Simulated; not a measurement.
# Li4Ca2, a composed functional: a self-consistent calculation at fixed positions

Program: an electronic-structure code (development build), plane waves with its own PAW datasets. The cell is disordered. It was generated, and needn't be a real material.

## Input

Lengths are in Å, energies in eV and positions fractional. Keys for the starting density, mixing and convergence are left out.

```yaml
crystal:
  lattice:
    - [5.928672, -1.593864, 0.097933]
    - [0.670304, 5.549365, 0.164707]
    - [-0.31586, 1.839475, 5.28506]
  atoms:
    - { symbol: Li, position: [0.853934, 0.934442, 0.537482] }
    - { symbol: Li, position: [0.50596, 0.764758, 0.21193] }
    - { symbol: Li, position: [0.077255, 0.573076, 0.412942] }
    - { symbol: Li, position: [0.608388, 0.496497, 0.885477] }
    - { symbol: Ca, position: [0.079928, 0.269546, 0.018283] }
    - { symbol: Ca, position: [0.387074, 0.08356, 0.619587] }
kpoints:
  mp_grid: { grid: [3, 4, 4], shift: [0.0, 0.5, 0.5] }
magnetization:
  spin_polarized: false
scf:
  occupations: { method: fermi_dirac }
  lower_state_search: "off"
hamiltonian:
  pseudopotentials: { kind: paw }
  xc: { exchange: slater, correlation: none }
basis:
  ecutwfc: 420
```

## Result

- Free energy: -4245.4044 eV per cell, -707.5674 eV per atom (its zero depends on the PAW datasets)
- Energy extrapolated to zero smearing: -4245.3174 eV per cell
- Valence electrons: 32
- k-points at the start of the run: 24
- Spin: not polarised

Electrons near each atom are the smooth valence density's integral over a sphere (radii in Å: Li 1.40, Ca 1.40). The spheres may overlap, only waves up to 11 Å⁻¹ are summed, and the values aren't ionic charges.

| Atom | Electrons |
|---|---|
| Li 1 | 2.49 |
| Li 2 | 2.44 |
| Li 3 | 2.47 |
| Li 4 | 2.46 |
| Ca 5 | 8.33 |
| Ca 6 | 8.34 |

Long-wave Fourier components of the smooth valence density, as its integral over the cell times exp(-iG·r), in electrons:

| h k l | d, Å | Re | Im |
|---|---|---|---|
| 1 0 0 | 6.058 | 0.26 | -6.86 |
| 0 0 1 | 5.240 | 0.00 | 2.96 |
| 0 1 0 | 5.216 | 3.64 | -7.26 |
| 0 1 1 | 4.533 | -3.20 | -1.49 |
| 1 -1 0 | 4.177 | 1.56 | 1.78 |
| 1 0 -1 | 4.133 | 4.15 | 4.17 |
| 1 -1 -1 | 3.950 | -2.47 | 8.27 |
| 1 0 1 | 3.813 | 5.70 | -3.51 |
| 1 1 0 | 3.761 | -9.51 | -6.07 |
| 1 1 1 | 3.377 | 1.89 | -10.1 |
| 0 1 -1 | 3.199 | -9.23 | -7.90 |
| 2 0 0 | 3.029 | 6.52 | -0.81 |
| 1 -1 1 | 2.847 | 10.4 | 8.06 |
| 1 1 -1 | 2.812 | 2.60 | -5.96 |

This state isn't known to be the ground state.
